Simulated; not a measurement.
# O4CaSiLi2, r2SCAN: a self-consistent calculation at fixed positions

Program: an electronic-structure code (development build), plane waves with its own PAW datasets. The cell is a known structure type with other elements put in, then strained and with its atoms displaced. It was generated, and needn't be a real material.

## Input

Lengths are in Å, energies in eV and positions fractional. Keys for the starting density, mixing and convergence are left out.

```yaml
crystal:
  lattice:
    - [-2.475202, 2.550096, 3.217807]
    - [2.566988, -2.44983, 3.211197]
    - [2.516395, 2.491023, -3.139647]
  atoms:
    - { symbol: O, position: [0.320956, 0.314462, 0.329701] }
    - { symbol: O, position: [0.667812, 0.092065, 0.023047] }
    - { symbol: O, position: [0.006796, 0.988079, 0.644307] }
    - { symbol: O, position: [0.04339, 0.686475, 0.049462] }
    - { symbol: Ca, position: [0.474305, 0.461882, 0.976355] }
    - { symbol: Si, position: [0.98513, 0.056101, 0.082683] }
    - { symbol: Li, position: [0.742501, 0.235706, 0.5256] }
    - { symbol: Li, position: [0.290776, 0.751489, 0.528428] }
kpoints:
  mp_grid: { grid: [5, 5, 5], shift: [0.5, 0.5, 0.0] }
magnetization:
  spin_polarized: false
scf:
  occupations: { method: cold, width: 0.2564 }
  lower_state_search: "off"
hamiltonian:
  pseudopotentials: { kind: paw }
  xc: r2scan
basis:
  ecutwfc: 500
```

## Result

- Free energy: -5154.6974 eV per cell, -644.3372 eV per atom (its zero depends on the PAW datasets)
- Energy extrapolated to zero smearing: -5154.6974 eV per cell
- Valence electrons: 44
- k-points at the start of the run: 63
- Spin: not polarised

Electrons near each atom are the smooth valence density's integral over a sphere (radii in Å: O 0.95, Ca 1.40, Si 1.40, Li 1.40). The spheres may overlap, only waves up to 11 Å⁻¹ are summed, and the values aren't ionic charges.

| Atom | Electrons |
|---|---|
| O 1 | 6.01 |
| O 2 | 6.03 |
| O 3 | 5.72 |
| O 4 | 5.78 |
| Ca 5 | 8.61 |
| Si 6 | 7.49 |
| Li 7 | 3.64 |
| Li 8 | 3.89 |

Long-wave Fourier components of the smooth valence density, as the integral over the cell of the density times exp(-iG·r), in electrons:

| h k l | d, Å | Re | Im |
|---|---|---|---|
| 0 1 0 | 4.041 | 0.69 | -4.67 |
| 1 0 0 | 4.026 | -0.15 | -2.74 |
| 1 0 -1 | 3.932 | -1.01 | 1.46 |
| 0 1 -1 | 3.907 | -1.77 | -2.51 |
| 0 0 1 | 3.606 | 7.85 | -1.78 |
| 1 -1 0 | 3.550 | 6.06 | -1.82 |
| 1 1 -1 | 3.212 | -3.97 | 2.04 |
| 1 -1 -1 | 2.541 | -1.54 | -2.25 |
| 1 -1 1 | 2.519 | -2.29 | -0.65 |
| 1 1 0 | 2.450 | 9.05 | 12.4 |
| 2 0 -1 | 2.385 | 6.10 | -9.94 |
| 0 2 -1 | 2.380 | 5.23 | -11.4 |
| 1 1 -2 | 2.350 | 7.28 | 12.3 |
| 0 1 1 | 2.178 | -5.93 | 4.63 |

This state isn't known to be the ground state.
